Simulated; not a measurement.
# NdCu5, PBE: a self-consistent calculation at fixed positions

Program: an electronic-structure code (development build), plane waves with its own PAW datasets. The cell is a known structure type with other elements put in, at an estimated volume. It was generated, and needn't be a real material.

## Input

Lengths are in Å, energies in eV and positions fractional. Keys for the starting density, mixing and convergence are left out.

```yaml
crystal:
  lattice:
    - [0.0, 3.42781311, 3.42781311]
    - [3.42781311, 0.0, 3.42781311]
    - [3.42781311, 3.42781311, 0.0]
  atoms:
    - { symbol: Nd, position: [0.0, 0.0, 0.0], spin: 3.0 }
    - { symbol: Cu, position: [0.625, 0.625, 0.625], spin: 1.0 }
    - { symbol: Cu, position: [0.125, 0.625, 0.625], spin: 1.0 }
    - { symbol: Cu, position: [0.625, 0.625, 0.125], spin: 1.0 }
    - { symbol: Cu, position: [0.625, 0.125, 0.625], spin: 1.0 }
    - { symbol: Cu, position: [0.25, 0.25, 0.25], spin: 1.0 }
kpoints:
  mp_grid: { grid: [5, 5, 5], shift: [0.0, 0.0, 0.0] }
magnetization:
  spin_polarized: true
scf:
  occupations: { method: fermi_dirac }
hamiltonian:
  pseudopotentials: { kind: paw }
  xc: pbe
basis:
  ecutwfc: 420
```

## Result

- Free energy: -40457.0216 eV per cell, -6742.8369 eV per atom (its zero depends on the PAW datasets)
- Energy extrapolated to zero smearing: -40456.9336 eV per cell
- Valence electrons: 109
- k-points at the start of the run: 63 (the crystal's symmetry wasn't imposed)
- Spin: collinear
- Total spin moment of the cell: about 3.2 μB

Electrons near each atom are the smooth valence density's integral over a sphere (radii in Å: Nd 1.40, Cu 1.40). The spheres may overlap, only waves up to 11 Å⁻¹ are summed, and the values aren't ionic charges. The spin moments are the program's own, from other spheres that don't overlap.

| Atom | Electrons | Spin moment, μB |
|---|---|---|
| Nd 1 | 11.72 | 3.03 |
| Cu 2 | 19.06 | 0.01 |
| Cu 3 | 19.07 | 0.00 |
| Cu 4 | 19.06 | 0.01 |
| Cu 5 | 19.06 | 0.01 |
| Cu 6 | 18.46 | 0.00 |

Long-wave Fourier components of the smooth valence density, as the integral over the cell of the density times exp(-iG·r), in electrons:

| h k l | d, Å | Re | Im |
|---|---|---|---|
| 0 1 0 | 3.958 | -14.1 | 6.68 |
| 1 0 0 | 3.958 | -14.0 | 6.68 |
| 0 0 1 | 3.958 | -14.1 | 6.68 |
| 1 1 1 | 3.958 | -14.1 | -6.68 |
| 0 1 1 | 3.428 | -7.75 | 0.00 |
| 1 0 1 | 3.428 | -7.75 | 0.00 |
| 1 1 0 | 3.428 | -7.75 | 0.00 |
| 1 -1 0 | 2.424 | 17.7 | 0.00 |
| 0 1 -1 | 2.424 | 17.7 | 0.00 |
| 1 0 -1 | 2.424 | 17.7 | 0.00 |
| 1 2 1 | 2.424 | 17.7 | 0.00 |
| 2 1 1 | 2.424 | 17.7 | 0.00 |
| 1 1 2 | 2.424 | 17.7 | 0.00 |
| 0 2 1 | 2.067 | 19.8 | 28.1 |

This state isn't known to be the ground state. An open f shell has many self-consistent states, and a run often ends in a higher one.
